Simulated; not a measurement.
# Ba2SrTeO6, r2SCAN: a self-consistent calculation at fixed positions

Program: an electronic-structure code (development build), plane waves with its own PAW datasets. The cell is a known structure type with other elements put in, then strained and with its atoms displaced. It was generated, and needn't be a real material.

## Input

Lengths are in Å, energies in eV and positions fractional. Keys for the starting density, mixing and convergence are left out.

```yaml
crystal:
  lattice:
    - [-0.023271, 4.329742, 4.180027]
    - [4.172888, -0.051841, 4.208597]
    - [4.152566, 4.337989, -0.031519]
  atoms:
    - { symbol: Ba, position: [0.231306, 0.278351, 0.24969] }
    - { symbol: Ba, position: [0.716226, 0.786934, 0.753832] }
    - { symbol: Sr, position: [0.013054, 0.980915, 0.011604] }
    - { symbol: Te, position: [0.487963, 0.508683, 0.481867] }
    - { symbol: O, position: [0.731732, 0.278585, 0.275546] }
    - { symbol: O, position: [0.282598, 0.728061, 0.27059] }
    - { symbol: O, position: [0.263376, 0.750241, 0.709289] }
    - { symbol: O, position: [0.72895, 0.250621, 0.767753] }
    - { symbol: O, position: [0.259626, 0.281202, 0.745068] }
    - { symbol: O, position: [0.725579, 0.759564, 0.27497] }
kpoints:
  mp_grid: { grid: [4, 4, 4], shift: [0.0, 0.0, 0.5] }
magnetization:
  spin_polarized: false
scf:
  occupations: { method: fermi_dirac }
  lower_state_search: "off"
hamiltonian:
  pseudopotentials: { kind: paw }
  xc: r2scan
basis:
  ecutwfc: 500
```

## Result

- Free energy: -25898.4832 eV per cell, -2589.8483 eV per atom (its zero depends on the PAW datasets)
- Energy extrapolated to zero smearing: -25898.4832 eV per cell
- Valence electrons: 82
- k-points at the start of the run: 32
- Spin: not polarised

Electrons near each atom are the smooth valence density's integral over a sphere (radii in Å: Ba 1.40, Sr 1.40, Te 1.40, O 0.95). The spheres may overlap, only waves up to 11 Å⁻¹ are summed, and the values aren't ionic charges.

| Atom | Electrons |
|---|---|
| Ba 1 | 7.33 |
| Ba 2 | 7.34 |
| Sr 3 | 8.49 |
| Te 4 | 15.26 |
| O 5 | 5.82 |
| O 6 | 5.86 |
| O 7 | 5.76 |
| O 8 | 5.62 |
| O 9 | 5.76 |
| O 10 | 5.72 |

Long-wave Fourier components of the smooth valence density, as its integral over the cell times exp(-iG·r), in electrons:

| h k l | d, Å | Re | Im |
|---|---|---|---|
| 0 1 0 | 4.941 | -7.39 | 1.55 |
| 0 0 1 | 4.910 | -8.36 | -1.80 |
| 1 0 0 | 4.898 | -9.90 | -1.53 |
| 1 1 1 | 4.862 | -9.18 | -1.44 |
| 1 0 1 | 4.359 | 17.8 | 1.58 |
| 1 1 0 | 4.210 | 17.7 | 1.31 |
| 0 1 1 | 4.174 | 18.1 | 1.15 |
| 0 1 -1 | 3.050 | 11.6 | -4.37 |
| 1 -1 0 | 3.030 | 11.4 | 4.28 |
| 2 1 1 | 3.007 | 11.8 | 4.00 |
| 1 1 2 | 3.000 | 12.0 | 1.13 |
| 1 0 -1 | 2.965 | 11.7 | 0.83 |
| 1 2 1 | 2.963 | 11.8 | 2.66 |
| 1 -1 1 | 2.627 | -2.68 | -3.62 |

This state isn't known to be the ground state.
